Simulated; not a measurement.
# NiO2H2, r2SCANh: a self-consistent calculation at fixed positions

Program: an electronic-structure code (development build), plane waves with its own PAW datasets. The cell is strained, with displaced atoms. It was generated, and needn't be a real material.

## Input

Lengths are in Å, energies in eV and positions fractional. Keys for the starting density, mixing and convergence are left out.

```yaml
crystal:
  lattice:
    - [3.209267, 0.013505, -0.002722]
    - [-1.592937, 2.798964, -0.006675]
    - [-0.00401, -0.013669, 4.704284]
  atoms:
    - { symbol: Ni, position: [0.998441, 0.99662, 0.004468], spin: 2.0 }
    - { symbol: O, position: [0.323101, 0.665249, 0.217442] }
    - { symbol: O, position: [0.673351, 0.34046, 0.786722] }
    - { symbol: H, position: [0.334181, 0.664282, 0.455107] }
    - { symbol: H, position: [0.670486, 0.335343, 0.548443] }
kpoints:
  mp_grid: { grid: [4, 4, 2], shift: [0, 0, 0] }
magnetization:
  spin_polarized: true
scf:
  occupations: { method: methfessel_paxton, width: 0.294 }
hamiltonian:
  pseudopotentials: { kind: paw }
  xc: r2scanh
basis:
  ecutwfc: 500
```

## Result

The hybrid ran on the mesh above. Its free energy and density were then corrected to a 6×6×4 mesh, by adding the change that an r2SCAN run showed between the two meshes.

- Free energy: -7012.7203 eV per cell, -1402.5441 eV per atom (its zero depends on the PAW datasets)
- Valence electrons: 32
- k-points at the start of the run: 20
- Spin: collinear
- Total spin moment of the cell: about 2.0 μB

Electrons near each atom are the smooth valence density's integral over a sphere (radii in Å: Ni 1.38, O 0.95, H 0.66). The spheres may overlap, only waves up to 11 Å⁻¹ are summed, and the values aren't ionic charges. The spin moments are the program's own, from other spheres that don't overlap.

| Atom | Electrons | Spin moment, μB |
|---|---|---|
| Ni 1 | 17.30 | 1.72 |
| O 2 | 5.76 | 0.07 |
| O 3 | 5.75 | 0.07 |
| H 4 | 0.74 | 0.00 |
| H 5 | 0.73 | 0.00 |

Long-wave Fourier components of the smooth valence density, as the integral over the cell of the density times exp(-iG·r), in electrons:

| h k l | d, Å | Re | Im |
|---|---|---|---|
| 0 0 1 | 4.704 | 16.6 | -0.45 |
| 0 1 0 | 2.806 | 8.07 | 0.36 |
| 1 0 0 | 2.796 | 8.68 | 0.09 |
| 1 -1 0 | 2.776 | 8.06 | -0.27 |
| 0 1 -1 | 2.416 | 5.02 | 0.63 |
| 1 0 -1 | 2.408 | 18.4 | 0.59 |
| 0 1 1 | 2.404 | 18.0 | -0.26 |
| 1 0 1 | 2.399 | 4.83 | -0.21 |
| 1 -1 1 | 2.392 | 17.9 | -0.40 |
| 1 -1 -1 | 2.389 | 5.03 | -0.10 |
| 0 0 2 | 2.352 | 5.58 | -0.50 |
| 0 1 -2 | 1.808 | 10.3 | 0.75 |
| 1 0 -2 | 1.804 | 13.1 | 0.78 |
| 0 1 2 | 1.797 | 13.3 | -0.51 |

This state isn't known to be the ground state. The atoms' spin moments are those before the correction to the finer mesh.
